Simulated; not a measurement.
# Sc2Se2, PBE with spin-orbit coupling: a self-consistent calculation at fixed positions

Program: an electronic-structure code (development build), plane waves with its own PAW datasets. The cell is a crystal's, with a point defect. It was generated, and needn't be a real material.

## Input

Lengths are in Å, energies in eV and positions fractional. Keys for the starting density, mixing and convergence are left out.

```yaml
crystal:
  lattice:
    - [-2.624687, 5.253979, 2.581427]
    - [2.677038, -0.046527, 2.726833]
    - [2.723789, 2.72318, -0.093279]
  atoms:
    - { symbol: Sc, position: [0.266811, 0.773954, 0.505651] }
    - { symbol: Se, position: [0.721499, 0.169408, 0.586298] }
    - { symbol: Sc, position: [0.002886, 0.005678, 0.985822] }
    - { symbol: Se, position: [0.505007, 0.507992, 0.949312] }
kpoints:
  mp_grid: { grid: [3, 5, 6], shift: [0.0, 0.5, 0.0] }
magnetization:
  noncollinear: true
  spin_orbit: true
scf:
  occupations: { method: gaussian, width: 0.2688 }
hamiltonian:
  pseudopotentials: { kind: paw_fr }
  xc: pbe
basis:
  ecutwfc: 420
```

## Result

- Free energy: -15209.2616 eV per cell, -3802.3154 eV per atom (its zero depends on the PAW datasets)
- Energy extrapolated to zero smearing: -15209.1724 eV per cell
- Valence electrons: 54
- k-points at the start of the run: 46
- Spin: spinor wavefunctions, with every site's spin moment under 0.01 μB

Electrons near each atom are the smooth valence density's integral over a sphere (radii in Å: Sc 1.40, Se 1.40). The spheres may overlap, only waves up to 11 Å⁻¹ are summed, and the values aren't ionic charges.

| Atom | Electrons |
|---|---|
| Sc 1 | 9.83 |
| Se 2 | 15.21 |
| Sc 3 | 9.72 |
| Se 4 | 15.28 |

Long-wave Fourier components of the smooth valence density, as the integral over the cell of the density times exp(-iG·r), in electrons:

| h k l | d, Å | Re | Im |
|---|---|---|---|
| 1 0 0 | 6.073 | -8.53 | 5.10 |
| 0 1 0 | 3.328 | 1.91 | -3.04 |
| 1 0 1 | 3.322 | -7.38 | -6.79 |
| 0 1 1 | 3.245 | -5.17 | 2.12 |
| 0 0 1 | 3.221 | 1.03 | 10.3 |
| 1 -1 0 | 3.147 | 0.58 | 3.74 |
| 1 1 1 | 3.078 | 0.04 | 3.19 |
| 2 0 0 | 3.037 | 0.79 | -3.15 |
| 1 1 0 | 2.733 | 29.6 | 3.89 |
| 1 -1 -1 | 2.687 | 30.9 | -0.78 |
| 2 0 1 | 2.682 | 30.7 | -0.39 |
| 1 0 -1 | 2.528 | 3.06 | 0.85 |
| 2 -1 0 | 2.455 | -5.23 | -3.91 |
| 2 1 1 | 2.422 | 1.06 | -5.84 |

This state isn't known to be the ground state.
